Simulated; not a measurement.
# TbSi2Cu2, r2SCAN: a self-consistent calculation at fixed positions

Program: an electronic-structure code (development build), plane waves with its own PAW datasets. The cell is a known structure type with other elements put in, at an estimated volume. It was generated, and needn't be a real material.

## Input

Lengths are in Å, energies in eV and positions fractional. Keys for the starting density, mixing and convergence are left out.

```yaml
crystal:
  lattice:
    - [0.0, 3.961181, 0.0]
    - [3.961181, 0.0, 0.0]
    - [1.98059, 1.98059, -5.142207]
  atoms:
    - { symbol: Tb, position: [0.0, 0.0, 0.0] }
    - { symbol: Si, position: [0.3963, 0.3963, 0.2074] }
    - { symbol: Si, position: [0.6037, 0.6037, 0.7926] }
    - { symbol: Cu, position: [0.75, 0.25, 0.5] }
    - { symbol: Cu, position: [0.25, 0.75, 0.5] }
kpoints:
  mp_grid: { grid: [5, 5, 4], shift: [0.0, 0.0, 0.5] }
magnetization:
  spin_polarized: false
scf:
  occupations: { method: fermi_dirac }
  lower_state_search: standard
hamiltonian:
  pseudopotentials: { kind: paw }
  xc: r2scan
basis:
  ecutwfc: 500
```

## Result

- Free energy: -24494.4945 eV per cell, -4898.8989 eV per atom (its zero depends on the PAW datasets)
- Energy extrapolated to zero smearing: -24494.4398 eV per cell
- Valence electrons: 65
- k-points at the start of the run: 30
- Spin: not polarised

Electrons near each atom are the smooth valence density's integral over a sphere (radii in Å: Tb 1.40, Si 1.40, Cu 1.40). The spheres may overlap, only waves up to 11 Å⁻¹ are summed, and the values aren't ionic charges.

| Atom | Electrons |
|---|---|
| Tb 1 | 16.81 |
| Si 2 | 3.71 |
| Si 3 | 3.71 |
| Cu 4 | 18.66 |
| Cu 5 | 18.66 |

Long-wave Fourier components of the smooth valence density, as its integral over the cell times exp(-iG·r), in electrons:

| h k l | d, Å | Re | Im |
|---|---|---|---|
| 0 0 1 | 5.142 | -17.4 | 0.00 |
| 0 1 1 | 3.696 | 10.5 | 0.00 |
| 1 0 1 | 3.696 | 10.5 | 0.00 |
| 0 1 0 | 3.696 | 10.5 | 0.00 |
| 1 0 0 | 3.696 | 10.5 | 0.00 |
| 1 1 1 | 2.801 | -15.6 | 0.00 |
| 1 -1 0 | 2.801 | -15.6 | 0.00 |
| 0 1 2 | 2.592 | 10.7 | 0.00 |
| 0 1 -1 | 2.592 | 10.7 | 0.00 |
| 1 0 2 | 2.592 | 10.7 | 0.00 |
| 1 0 -1 | 2.592 | 10.7 | 0.00 |
| 0 0 2 | 2.571 | 36.0 | 0.00 |
| 1 1 2 | 2.460 | 36.3 | 0.00 |
| 1 1 0 | 2.460 | 36.2 | 0.00 |

This state isn't known to be the ground state.
